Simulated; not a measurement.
# B4Fe2Pb4, PBEsol with spin-orbit coupling: a self-consistent calculation at fixed positions

Program: an electronic-structure code (development build), plane waves with its own PAW datasets. The cell is a known structure type with other elements put in, at an estimated volume. It was generated, and needn't be a real material.

## Input

Lengths are in Å, energies in eV and positions fractional. Keys for the starting density, mixing and convergence are left out.

```yaml
crystal:
  lattice:
    - [6.524014, 0.0, 0.0]
    - [0.0, 6.524014, 0.0]
    - [0.0, 0.0, 3.625471]
  atoms:
    - { symbol: B, position: [0.394, 0.894, 0.0] }
    - { symbol: B, position: [0.106, 0.394, 0.0] }
    - { symbol: B, position: [0.606, 0.106, 0.0] }
    - { symbol: B, position: [0.894, 0.606, 0.0] }
    - { symbol: Fe, position: [0.0, 0.0, 0.0] }
    - { symbol: Fe, position: [0.5, 0.5, 0.0] }
    - { symbol: Pb, position: [0.183, 0.683, 0.5] }
    - { symbol: Pb, position: [0.317, 0.183, 0.5] }
    - { symbol: Pb, position: [0.817, 0.317, 0.5] }
    - { symbol: Pb, position: [0.683, 0.817, 0.5] }
kpoints:
  mp_grid: { grid: [3, 3, 5], shift: [0.5, 0.5, 0.0] }
magnetization:
  noncollinear: true
  spin_orbit: true
scf:
  occupations: { method: fermi_dirac }
hamiltonian:
  pseudopotentials: { kind: paw_fr }
  xc: pbesol
basis:
  ecutwfc: 420
```

## Result

- Free energy: -56667.4973 eV per cell, -5666.7497 eV per atom (its zero depends on the PAW datasets)
- Energy extrapolated to zero smearing: -56667.3135 eV per cell
- Valence electrons: 100
- k-points at the start of the run: 9
- Spin: spinor wavefunctions, with every site's spin moment under 0.01 μB

Electrons near each atom are the smooth valence density's integral over a sphere (radii in Å: B 1.15, Fe 1.40, Pb 1.40). The spheres may overlap, only waves up to 11 Å⁻¹ are summed, and the values aren't ionic charges.

| Atom | Electrons |
|---|---|
| B 1 | 2.52 |
| B 2 | 2.52 |
| B 3 | 2.52 |
| B 4 | 2.52 |
| Fe 5 | 15.34 |
| Fe 6 | 15.34 |
| Pb 7 | 12.17 |
| Pb 8 | 12.17 |
| Pb 9 | 12.17 |
| Pb 10 | 12.17 |

Long-wave Fourier components of the smooth valence density, as its integral over the cell times exp(-iG·r), in electrons:

| h k l | d, Å | Re | Im |
|---|---|---|---|
| 1 1 0 | 4.613 | 15.3 | 0.00 |
| 1 -1 0 | 4.613 | 15.3 | 0.00 |
| 0 0 1 | 3.626 | -3.40 | 0.00 |
| 0 2 0 | 3.262 | 3.69 | 0.00 |
| 2 0 0 | 3.262 | 3.69 | 0.00 |
| 1 2 0 | 2.918 | -16.8 | 0.00 |
| 1 -2 0 | 2.918 | 16.8 | 0.00 |
| 2 1 0 | 2.918 | 16.8 | 0.00 |
| 2 -1 0 | 2.918 | -16.8 | 0.00 |
| 1 1 1 | 2.850 | 23.9 | 0.00 |
| 1 1 -1 | 2.850 | 23.9 | 0.00 |
| 1 -1 1 | 2.850 | 23.9 | 0.00 |
| 1 -1 -1 | 2.850 | 23.9 | 0.00 |
| 0 2 1 | 2.425 | 36.0 | 0.00 |

A later search on this cell and these settings reached a state 86 meV per atom lower, so the state above isn't the ground state.
